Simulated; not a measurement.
# Au4Pb2P4, a composed functional: a self-consistent calculation at fixed positions

Program: an electronic-structure code (development build), plane waves with its own PAW datasets. The cell matches entry 1510454 of the Crystallography Open Database, at 0.984 times its volume per atom.

## Input

Lengths are in Å, energies in eV and positions fractional. Keys for the starting density, mixing and convergence are left out.

```yaml
crystal:
  lattice:
    - [3.218807, 0.0, 0.0]
    - [1.609403, -5.654842, 0.0]
    - [0.0, 0.0, -11.157416]
  atoms:
    - { symbol: Au, position: [0.22403, 0.55194, 0.75] }
    - { symbol: Au, position: [0.77597, 0.44806, 0.25] }
    - { symbol: Au, position: [0.0, 0.0, 0.0] }
    - { symbol: Au, position: [0.0, 0.0, 0.5] }
    - { symbol: Pb, position: [0.47665, 0.0467, 0.75] }
    - { symbol: Pb, position: [0.52335, 0.9533, 0.25] }
    - { symbol: P, position: [0.20138, 0.59724, 0.95605] }
    - { symbol: P, position: [0.79862, 0.40276, 0.45605] }
    - { symbol: P, position: [0.79862, 0.40276, 0.04395] }
    - { symbol: P, position: [0.20138, 0.59724, 0.54395] }
kpoints:
  mp_grid: { grid: [6, 3, 2], shift: [0.5, 0.0, 0.0] }
magnetization:
  spin_polarized: false
scf:
  occupations: { method: methfessel_paxton, width: 0.0681 }
  lower_state_search: "off"
hamiltonian:
  pseudopotentials: { kind: paw }
  xc: { exchange: { rpw86: 0.37, b88: 0.63 }, correlation: pbe }
basis:
  ecutwfc: 420
```

## Result

- Free energy: -79800.0106 eV per cell, -7980.0011 eV per atom (its zero depends on the PAW datasets)
- Energy extrapolated to zero smearing: -79800.0101 eV per cell
- Valence electrons: 124
- k-points at the start of the run: 18
- Spin: not polarised

Electrons near each atom are the smooth valence density's integral over a sphere (radii in Å: Au 1.40, Pb 1.40, P 1.39). The spheres may overlap, only waves up to 11 Å⁻¹ are summed, and the values aren't ionic charges.

| Atom | Electrons |
|---|---|
| Au 1 | 18.04 |
| Au 2 | 18.04 |
| Au 3 | 17.99 |
| Au 4 | 17.99 |
| Pb 5 | 11.98 |
| Pb 6 | 11.98 |
| P 7 | 5.14 |
| P 8 | 5.14 |
| P 9 | 5.14 |
| P 10 | 5.14 |

Long-wave Fourier components of the smooth valence density, as its integral over the cell times exp(-iG·r), in electrons:

| h k l | d, Å | Re | Im |
|---|---|---|---|
| 0 1 0 | 5.655 | 11.4 | 0.00 |
| 0 0 2 | 5.579 | -10.1 | 0.00 |
| 0 1 1 | 5.044 | -5.97 | 0.00 |
| 0 1 -1 | 5.044 | 5.97 | 0.00 |
| 0 1 2 | 3.971 | 29.7 | 0.00 |
| 0 1 -2 | 3.971 | 29.7 | 0.00 |
| 0 1 3 | 3.107 | 0.16 | 0.00 |
| 0 1 -3 | 3.107 | -0.16 | 0.00 |
| 1 0 0 | 3.096 | 15.0 | 0.00 |
| 1 1 0 | 3.096 | 15.0 | 0.00 |
| 1 0 1 | 2.983 | 26.9 | 0.00 |
| 1 0 -1 | 2.983 | -26.9 | 0.00 |
| 1 1 1 | 2.983 | -26.9 | 0.00 |
| 1 1 -1 | 2.983 | 26.9 | 0.00 |

This state isn't known to be the ground state.
